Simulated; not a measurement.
# Ag2La2Sb4, r2SCAN: a self-consistent calculation at fixed positions

Program: an electronic-structure code (development build), plane waves with its own PAW datasets. The cell is disordered. It was generated, and needn't be a real material.

## Input

Lengths are in Å, energies in eV and positions fractional. Keys for the starting density, mixing and convergence are left out.

```yaml
crystal:
  lattice:
    - [6.511731, -0.324614, 1.001553]
    - [-0.246474, 7.154178, -0.070959]
    - [0.391638, -0.80955, 4.897146]
  atoms:
    - { symbol: Ag, position: [0.320502, 0.535189, 0.73531] }
    - { symbol: Ag, position: [0.195064, 0.006293, 0.441134] }
    - { symbol: La, position: [0.891294, 0.323093, 0.020101] }
    - { symbol: La, position: [0.548557, 0.956809, 0.772065] }
    - { symbol: Sb, position: [0.336991, 0.318463, 0.165565] }
    - { symbol: Sb, position: [0.87384, 0.822138, 0.19591] }
    - { symbol: Sb, position: [0.928651, 0.651413, 0.638625] }
    - { symbol: Sb, position: [0.456989, 0.691756, 0.2334] }
kpoints:
  mp_grid: { grid: [3, 3, 4], shift: [0.5, 0.5, 0.5] }
magnetization:
  spin_polarized: false
scf:
  occupations: { method: gaussian, width: 0.0341 }
  lower_state_search: "off"
hamiltonian:
  pseudopotentials: { kind: paw }
  xc: r2scan
basis:
  ecutwfc: 500
```

## Result

- Free energy: -53734.4845 eV per cell, -6716.8106 eV per atom (its zero depends on the PAW datasets)
- Energy extrapolated to zero smearing: -53734.4821 eV per cell
- Valence electrons: 120
- k-points at the start of the run: 18
- Spin: not polarised

Electrons near each atom are the smooth valence density's integral over a sphere (radii in Å: Ag 1.40, La 1.40, Sb 1.40). The spheres may overlap, only waves up to 11 Å⁻¹ are summed, and the values aren't ionic charges.

| Atom | Electrons |
|---|---|
| Ag 1 | 18.11 |
| Ag 2 | 18.09 |
| La 3 | 8.16 |
| La 4 | 8.27 |
| Sb 5 | 13.26 |
| Sb 6 | 13.25 |
| Sb 7 | 13.19 |
| Sb 8 | 13.30 |

Long-wave Fourier components of the smooth valence density, as its integral over the cell times exp(-iG·r), in electrons:

| h k l | d, Å | Re | Im |
|---|---|---|---|
| 0 1 0 | 7.041 | -7.26 | 20.9 |
| 1 0 0 | 6.405 | -1.53 | -23.7 |
| 1 -1 0 | 4.849 | 19.5 | 2.49 |
| 0 0 1 | 4.777 | -4.98 | -7.87 |
| 1 1 0 | 4.634 | -4.69 | 7.89 |
| 1 0 1 | 4.322 | -8.57 | 14.4 |
| 0 1 -1 | 4.285 | -9.95 | 4.00 |
| 1 -1 1 | 4.011 | -9.11 | -3.81 |
| 0 1 1 | 3.688 | -12.5 | -25.7 |
| 0 2 0 | 3.521 | 4.37 | -1.07 |
| 1 0 -1 | 3.474 | -7.85 | 10.1 |
| 1 1 1 | 3.425 | -14.0 | 7.57 |
| 1 1 -1 | 3.235 | 9.61 | 12.1 |
| 2 0 0 | 3.203 | -4.54 | 33.3 |

This state isn't known to be the ground state.
